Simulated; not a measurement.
# DyBi2O4Br, PBE: a self-consistent calculation at fixed positions

Program: an electronic-structure code (development build), plane waves with its own PAW datasets. The cell is a known structure type with other elements put in, then strained and with its atoms displaced. It was generated, and needn't be a real material.

## Input

Lengths are in Å, energies in eV and positions fractional. Keys for the starting density, mixing and convergence are left out.

```yaml
crystal:
  lattice:
    - [3.888311, 0.073723, 0.0756]
    - [0.073723, 3.806698, 0.009744]
    - [0.177455, 0.022872, 9.005803]
  atoms:
    - { symbol: Dy, position: [0.029493, 0.952919, 0.004983] }
    - { symbol: Bi, position: [0.467251, 0.567617, 0.698796] }
    - { symbol: Bi, position: [0.482327, 0.449826, 0.259566] }
    - { symbol: O, position: [0.479379, 0.027734, 0.863311] }
    - { symbol: O, position: [0.039248, 0.520729, 0.831134] }
    - { symbol: O, position: [0.49951, 0.999161, 0.157304] }
    - { symbol: O, position: [0.017789, 0.421691, 0.179678] }
    - { symbol: Br, position: [0.979935, 0.969775, 0.494962] }
kpoints:
  mp_grid: { grid: [5, 5, 2], shift: [0.0, 0.0, 0.0] }
magnetization:
  spin_polarized: false
scf:
  occupations: { method: fermi_dirac }
  lower_state_search: "off"
hamiltonian:
  pseudopotentials: { kind: paw }
  xc: pbe
basis:
  ecutwfc: 420
```

## Result

- Free energy: -40450.0381 eV per cell, -5056.2548 eV per atom (its zero depends on the PAW datasets)
- Energy extrapolated to zero smearing: -40449.6808 eV per cell
- Valence electrons: 81
- k-points at the start of the run: 26
- Spin: not polarised

Electrons near each atom are the smooth valence density's integral over a sphere (radii in Å: Dy 1.40, Bi 1.40, O 0.95, Br 1.40). The spheres may overlap, only waves up to 11 Å⁻¹ are summed, and the values aren't ionic charges.

| Atom | Electrons |
|---|---|
| Dy 1 | 17.98 |
| Bi 2 | 12.75 |
| Bi 3 | 13.21 |
| O 4 | 5.63 |
| O 5 | 5.70 |
| O 6 | 5.81 |
| O 7 | 5.80 |
| Br 8 | 6.11 |

Long-wave Fourier components of the smooth valence density, as the integral over the cell of the density times exp(-iG·r), in electrons:

| h k l | d, Å | Re | Im |
|---|---|---|---|
| 0 0 1 | 9.001 | 19.6 | -2.09 |
| 0 0 2 | 4.500 | -7.97 | -4.92 |
| 1 0 0 | 3.884 | -0.77 | -7.72 |
| 0 1 0 | 3.805 | 0.60 | 3.44 |
| 1 0 1 | 3.618 | 13.9 | -3.51 |
| 1 0 -1 | 3.517 | 10.4 | -3.90 |
| 0 1 1 | 3.509 | 6.54 | 0.60 |
| 0 1 -1 | 3.499 | 22.8 | 1.65 |
| 0 0 3 | 3.000 | 0.43 | 4.41 |
| 1 0 2 | 2.999 | 26.5 | 4.07 |
| 0 1 2 | 2.911 | 30.6 | 7.21 |
| 0 1 -2 | 2.900 | 28.5 | 2.94 |
| 1 0 -2 | 2.885 | 25.2 | -1.79 |
| 1 1 0 | 2.771 | 11.2 | 3.57 |

This state isn't known to be the ground state. Spin polarisation was switched off, and a magnetic state may lie much lower.
